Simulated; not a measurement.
# Li2P2S6, r2SCAN: a self-consistent calculation at fixed positions

Program: an electronic-structure code (development build), plane waves with its own PAW datasets. The cell is a known structure type with other elements put in, at an estimated volume, with no exact symmetry. It was generated, and needn't be a real material.

## Input

Lengths are in Å, energies in eV and positions fractional. Keys for the starting density, mixing and convergence are left out.

```yaml
crystal:
  lattice:
    - [5.50213974, 3.46765506, -0.12089555]
    - [5.46654928, -3.4111957, -0.02562977]
    - [3.81558385, 0.09143832, -5.38202118]
  atoms:
    - { symbol: Li, position: [0.258845, 0.740736, 0.002544] }
    - { symbol: Li, position: [0.740392, 0.293639, 0.992586] }
    - { symbol: P, position: [0.104733, 0.190249, 0.408038] }
    - { symbol: P, position: [0.836021, 0.841046, 0.590732] }
    - { symbol: S, position: [0.760145, 0.201839, 0.517745] }
    - { symbol: S, position: [0.208591, 0.751183, 0.514044] }
    - { symbol: S, position: [0.180952, 0.234474, 0.63703] }
    - { symbol: S, position: [0.820921, 0.771463, 0.320935] }
    - { symbol: S, position: [0.338809, 0.320075, 0.078224] }
    - { symbol: S, position: [0.665327, 0.702188, 0.945893] }
kpoints:
  mp_grid: { grid: [4, 4, 4], shift: [0.0, 0.5, 0.5] }
magnetization:
  spin_polarized: false
scf:
  occupations: { method: fermi_dirac }
  lower_state_search: "off"
hamiltonian:
  pseudopotentials: { kind: paw }
  xc: r2scan
basis:
  ecutwfc: 500
```

## Result

- Free energy: -7368.5327 eV per cell, -736.8533 eV per atom (its zero depends on the PAW datasets)
- Energy extrapolated to zero smearing: -7368.5326 eV per cell
- Valence electrons: 52
- k-points at the start of the run: 32
- Spin: not polarised

Electrons near each atom are the smooth valence density's integral over a sphere (radii in Å: Li 1.40, P 1.39, S 1.32). The spheres may overlap, only waves up to 11 Å⁻¹ are summed, and the values aren't ionic charges.

| Atom | Electrons |
|---|---|
| Li 1 | 2.73 |
| Li 2 | 2.74 |
| P 3 | 5.72 |
| P 4 | 5.80 |
| S 5 | 5.78 |
| S 6 | 5.40 |
| S 7 | 5.50 |
| S 8 | 5.39 |
| S 9 | 5.63 |
| S 10 | 5.63 |

Long-wave Fourier components of the smooth valence density, as its integral over the cell times exp(-iG·r), in electrons:

| h k l | d, Å | Re | Im |
|---|---|---|---|
| 0 1 0 | 5.453 | 1.52 | 0.31 |
| 1 0 0 | 5.413 | 4.91 | 0.90 |
| 0 0 1 | 5.329 | -6.66 | -0.38 |
| 1 1 1 | 5.253 | 0.58 | -0.59 |
| 1 0 1 | 4.828 | -10.6 | 0.19 |
| 0 1 1 | 4.694 | -6.63 | 2.06 |
| 1 1 0 | 4.432 | -2.04 | 1.98 |
| 1 -1 0 | 3.438 | 6.61 | 1.47 |
| 1 1 2 | 3.297 | 12.7 | -0.39 |
| 0 1 -1 | 3.291 | -6.41 | 0.63 |
| 2 1 1 | 3.239 | 6.92 | -0.62 |
| 1 0 -1 | 3.231 | -8.04 | 0.35 |
| 1 2 1 | 3.214 | 5.15 | -1.51 |
| 1 -1 1 | 2.926 | -0.69 | -2.23 |

This state isn't known to be the ground state.
